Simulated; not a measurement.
# ClO4GeLi, a composed functional: a self-consistent calculation at fixed positions

Program: an electronic-structure code (development build), plane waves with its own PAW datasets. The cell is a known structure type with other elements put in, at an estimated volume, with no exact symmetry. It was generated, and needn't be a real material.

## Input

Lengths are in Å, energies in eV and positions fractional. Keys for the starting density, mixing and convergence are left out.

```yaml
crystal:
  lattice:
    - [0.03789458, 4.8129784, 0.07342754]
    - [4.84259462, 0.03789458, -0.01454351]
    - [2.45139246, 2.3691543, -3.63219356]
  atoms:
    - { symbol: Cl, position: [0.726878, 0.268995, 0.480624] }
    - { symbol: O, position: [0.490656, 0.353853, 0.665771] }
    - { symbol: O, position: [0.691525, 0.196015, 0.251479] }
    - { symbol: O, position: [0.792736, 0.900833, 0.770904] }
    - { symbol: O, position: [0.053812, 0.566048, 0.21649] }
    - { symbol: Ge, position: [0.98312, 0.001711, 0.984753] }
    - { symbol: Li, position: [0.504686, 0.501725, 0.994468] }
kpoints:
  mp_grid: { grid: [5, 5, 5], shift: [0.5, 0.0, 0.5] }
magnetization:
  spin_polarized: false
scf:
  occupations: { method: fermi_dirac }
  lower_state_search: "off"
hamiltonian:
  pseudopotentials: { kind: paw }
  xc: { exchange: { pbe: 0.85, b88: 0.15 }, correlation: lyp }
basis:
  ecutwfc: 420
```

## Result

- Free energy: -7841.7619 eV per cell, -1120.2517 eV per atom (its zero depends on the PAW datasets)
- Energy extrapolated to zero smearing: -7841.7451 eV per cell
- Valence electrons: 48
- k-points at the start of the run: 63
- Spin: not polarised

Electrons near each atom are the smooth valence density's integral over a sphere (radii in Å: Cl 1.28, O 0.95, Ge 1.40, Li 1.40). The spheres may overlap, only waves up to 11 Å⁻¹ are summed, and the values aren't ionic charges.

| Atom | Electrons |
|---|---|
| Cl 1 | 10.32 |
| O 2 | 6.28 |
| O 3 | 6.09 |
| O 4 | 5.78 |
| O 5 | 5.88 |
| Ge 6 | 13.30 |
| Li 7 | 3.59 |

Long-wave Fourier components of the smooth valence density, as its integral over the cell times exp(-iG·r), in electrons:

| h k l | d, Å | Re | Im |
|---|---|---|---|
| 1 0 0 | 4.078 | 7.67 | 13.3 |
| 0 1 1 | 4.051 | 7.60 | 12.6 |
| 0 1 0 | 4.027 | 6.50 | -8.09 |
| 1 0 1 | 3.965 | 11.7 | -7.36 |
| 0 0 1 | 3.660 | 7.84 | 0.18 |
| 1 1 1 | 3.440 | 4.39 | 0.92 |
| 1 -1 0 | 3.386 | 5.95 | -0.73 |
| 1 1 0 | 2.529 | 13.7 | 13.0 |
| 1 -1 -1 | 2.519 | 11.5 | -10.9 |
| 1 1 2 | 2.485 | 15.0 | -8.23 |
| 1 -1 1 | 2.454 | 10.2 | 17.0 |
| 0 2 1 | 2.421 | 1.74 | -0.83 |
| 2 0 1 | 2.405 | 2.95 | 2.66 |
| 1 0 -1 | 2.204 | 9.98 | 2.61 |

This state isn't known to be the ground state.
